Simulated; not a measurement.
# I3CsGe, a composed functional: a self-consistent calculation at fixed positions

Program: an electronic-structure code (development build), plane waves with its own PAW datasets. The cell matches entry 4123710 of the Crystallography Open Database, at 1.040 times its volume per atom.

## Input

Lengths are in Å, energies in eV and positions fractional. Keys for the starting density, mixing and convergence are left out.

```yaml
crystal:
  lattice:
    - [4.233576, 2.444251, 3.5827]
    - [-4.233576, 2.444251, 3.5827]
    - [0.0, -4.888513, 3.5827]
  atoms:
    - { symbol: I, position: [0.50693, 0.99874, 0.50693] }
    - { symbol: I, position: [0.50693, 0.50693, 0.99874] }
    - { symbol: I, position: [0.99874, 0.50693, 0.50693] }
    - { symbol: Cs, position: [0.01, 0.01, 0.01] }
    - { symbol: Ge, position: [0.53943, 0.53943, 0.53943] }
kpoints:
  mp_grid: { grid: [3, 3, 3], shift: [0.5, 0.5, 0.5] }
magnetization:
  spin_polarized: false
scf:
  occupations: { method: fermi_dirac, width: 0.0542 }
  lower_state_search: "off"
hamiltonian:
  pseudopotentials: { kind: paw }
  xc: { exchange: r2scan, correlation: pbe }
basis:
  ecutwfc: 500
```

## Result

- Free energy: -32575.1094 eV per cell, -6515.0219 eV per atom (its zero depends on the PAW datasets)
- Energy extrapolated to zero smearing: -32575.1094 eV per cell
- Valence electrons: 74
- k-points at the start of the run: 6
- Spin: not polarised

Electrons near each atom are the smooth valence density's integral over a sphere (radii in Å: I 1.40, Cs 1.40, Ge 1.40). The spheres may overlap, only waves up to 11 Å⁻¹ are summed, and the values aren't ionic charges.

| Atom | Electrons |
|---|---|
| I 1 | 15.10 |
| I 2 | 15.10 |
| I 3 | 15.10 |
| Cs 4 | 6.67 |
| Ge 5 | 12.50 |

Long-wave Fourier components of the smooth valence density, as its integral over the cell times exp(-iG·r), in electrons:

| h k l | d, Å | Re | Im |
|---|---|---|---|
| 0 1 0 | 6.057 | -20.2 | 4.02 |
| 1 0 0 | 6.057 | -20.2 | 4.02 |
| 0 0 1 | 6.057 | -20.2 | 4.02 |
| 0 1 1 | 4.335 | 1.83 | -6.18 |
| 1 1 0 | 4.335 | 1.83 | -6.18 |
| 1 0 1 | 4.335 | 1.83 | -6.18 |
| 1 -1 0 | 4.234 | 3.20 | 0.00 |
| 0 1 -1 | 4.234 | 3.20 | 0.00 |
| 1 0 -1 | 4.234 | 3.20 | 0.00 |
| 1 1 1 | 3.583 | 31.0 | 3.55 |
| 1 -1 -1 | 3.470 | 27.9 | -1.39 |
| 1 1 -1 | 3.470 | 27.9 | 1.39 |
| 1 -1 1 | 3.470 | 27.9 | 1.39 |
| 0 2 0 | 3.029 | 42.0 | -6.50 |

This state isn't known to be the ground state.
